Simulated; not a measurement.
# I2Br4Cs2Pd, r2SCAN: a self-consistent calculation at fixed positions

Program: an electronic-structure code (development build), plane waves with its own PAW datasets. The cell is a known structure type with other elements put in, at an estimated volume. It was generated, and needn't be a real material.

## Input

Lengths are in Å, energies in eV and positions fractional. Keys for the starting density, mixing and convergence are left out.

```yaml
crystal:
  lattice:
    - [-4.200193, 4.200193, 4.635602]
    - [4.200193, -4.200193, 4.635602]
    - [4.200193, 4.200193, -4.635602]
  atoms:
    - { symbol: I, position: [0.34743, 0.34743, 0.0] }
    - { symbol: I, position: [0.65257, 0.65257, 0.0] }
    - { symbol: Br, position: [0.1997, 0.1997, 0.3994] }
    - { symbol: Br, position: [0.1997, 0.8003, 0.0] }
    - { symbol: Br, position: [0.8003, 0.8003, 0.6006] }
    - { symbol: Br, position: [0.8003, 0.1997, 0.0] }
    - { symbol: Cs, position: [0.75, 0.25, 0.5] }
    - { symbol: Cs, position: [0.25, 0.75, 0.5] }
    - { symbol: Pd, position: [0.0, 0.0, 0.0] }
kpoints:
  mp_grid: { grid: [3, 3, 3], shift: [0.5, 0.5, 0.5] }
magnetization:
  spin_polarized: false
scf:
  occupations: { method: fermi_dirac }
  lower_state_search: "off"
hamiltonian:
  pseudopotentials: { kind: paw }
  xc: r2scan
basis:
  ecutwfc: 500
```

## Result

- Free energy: -44594.9094 eV per cell, -4954.9899 eV per atom (its zero depends on the PAW datasets)
- Energy extrapolated to zero smearing: -44594.9071 eV per cell
- Valence electrons: 98
- k-points at the start of the run: 6
- Spin: not polarised

Electrons near each atom are the smooth valence density's integral over a sphere (radii in Å: I 1.40, Br 1.40, Cs 1.40, Pd 1.40). The spheres may overlap, only waves up to 11 Å⁻¹ are summed, and the values aren't ionic charges.

| Atom | Electrons |
|---|---|
| I 1 | 15.00 |
| I 2 | 15.00 |
| Br 3 | 6.17 |
| Br 4 | 6.17 |
| Br 5 | 6.17 |
| Br 6 | 6.17 |
| Cs 7 | 6.67 |
| Cs 8 | 6.67 |
| Pd 9 | 17.51 |

Long-wave Fourier components of the smooth valence density, as its integral over the cell times exp(-iG·r), in electrons:

| h k l | d, Å | Re | Im |
|---|---|---|---|
| 0 1 0 | 6.225 | 6.21 | 0.00 |
| 0 1 -1 | 6.225 | 6.21 | 0.00 |
| 1 0 0 | 6.225 | 6.21 | 0.00 |
| 1 0 -1 | 6.225 | 6.21 | 0.00 |
| 0 0 1 | 5.940 | 34.2 | 0.00 |
| 1 -1 0 | 5.940 | 34.2 | 0.00 |
| 1 1 -1 | 4.636 | 14.2 | 0.00 |
| 1 -1 1 | 4.200 | 34.6 | 0.00 |
| 1 -1 -1 | 4.200 | 34.6 | 0.00 |
| 0 2 -1 | 3.655 | 14.9 | 0.00 |
| 1 1 0 | 3.655 | 14.9 | 0.00 |
| 1 1 -2 | 3.655 | 14.9 | 0.00 |
| 2 0 -1 | 3.655 | 14.9 | 0.00 |
| 0 1 1 | 3.482 | -3.87 | 0.00 |

This state isn't known to be the ground state.
